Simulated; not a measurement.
# KCdO5N3, r2SCAN: a self-consistent calculation at fixed positions

Program: an electronic-structure code (development build), plane waves with its own PAW datasets. The cell is a crystal's, with a point defect. It was generated, and needn't be a real material.

## Input

Lengths are in Å, energies in eV and positions fractional. Keys for the starting density, mixing and convergence are left out.

```yaml
crystal:
  lattice:
    - [3.757268, 2.19342, 3.002843]
    - [-3.757099, 2.165945, 3.022413]
    - [-0.023709, -4.362886, 3.015163]
  atoms:
    - { symbol: K, position: [0.638688, 0.636466, 0.656388] }
    - { symbol: Cd, position: [0.115895, 0.112945, 0.107864] }
    - { symbol: O, position: [0.927038, 0.159915, 0.685694] }
    - { symbol: O, position: [0.672809, 0.930925, 0.150708] }
    - { symbol: O, position: [0.161601, 0.684887, 0.91415] }
    - { symbol: "N", position: [0.121032, 0.176035, 0.549812] }
    - { symbol: "N", position: [0.555696, 0.124582, 0.180166] }
    - { symbol: "N", position: [0.167175, 0.551188, 0.11157] }
    - { symbol: O, position: [0.31427, 0.156292, 0.682355] }
    - { symbol: O, position: [0.165383, 0.671417, 0.314643] }
kpoints:
  mp_grid: { grid: [4, 4, 4], shift: [0.5, 0.5, 0.0] }
magnetization:
  spin_polarized: false
scf:
  occupations: { method: fermi_dirac }
  lower_state_search: "off"
hamiltonian:
  pseudopotentials: { kind: paw }
  xc: r2scan
basis:
  ecutwfc: 500
```

## Result

- Free energy: -13798.9890 eV per cell, -1379.8989 eV per atom (its zero depends on the PAW datasets)
- Energy extrapolated to zero smearing: -13798.9055 eV per cell
- Valence electrons: 74
- k-points at the start of the run: 32
- Spin: not polarised

Electrons near each atom are the smooth valence density's integral over a sphere (radii in Å: K 1.40, Cd 1.40, O 0.95, N 1.02). The spheres may overlap, only waves up to 11 Å⁻¹ are summed, and the values aren't ionic charges.

| Atom | Electrons |
|---|---|
| K 1 | 7.78 |
| Cd 2 | 18.62 |
| O 3 | 5.95 |
| O 4 | 5.99 |
| O 5 | 5.94 |
| N 6 | 6.04 |
| N 7 | 5.37 |
| N 8 | 6.01 |
| O 9 | 6.01 |
| O 10 | 5.97 |

Long-wave Fourier components of the smooth valence density, as its integral over the cell times exp(-iG·r), in electrons:

| h k l | d, Å | Re | Im |
|---|---|---|---|
| 0 0 1 | 5.302 | 11.8 | -6.88 |
| 0 1 0 | 5.285 | 15.5 | -8.54 |
| 1 0 0 | 5.285 | 15.2 | -18.3 |
| 1 0 -1 | 3.784 | 13.9 | -4.07 |
| 0 1 -1 | 3.760 | 7.74 | 7.02 |
| 1 -1 0 | 3.757 | 11.7 | 6.37 |
| 0 1 1 | 3.726 | 7.85 | -8.43 |
| 1 1 0 | 3.718 | -1.43 | -9.62 |
| 1 0 1 | 3.703 | 0.88 | -12.5 |
| 1 -1 -1 | 3.079 | -3.90 | -3.55 |
| 1 1 -1 | 3.075 | -6.71 | 1.90 |
| 1 -1 1 | 3.053 | 1.44 | 6.89 |
| 1 1 1 | 3.013 | 8.78 | 4.17 |
| 0 0 2 | 2.651 | -5.82 | -25.8 |

This state isn't known to be the ground state.
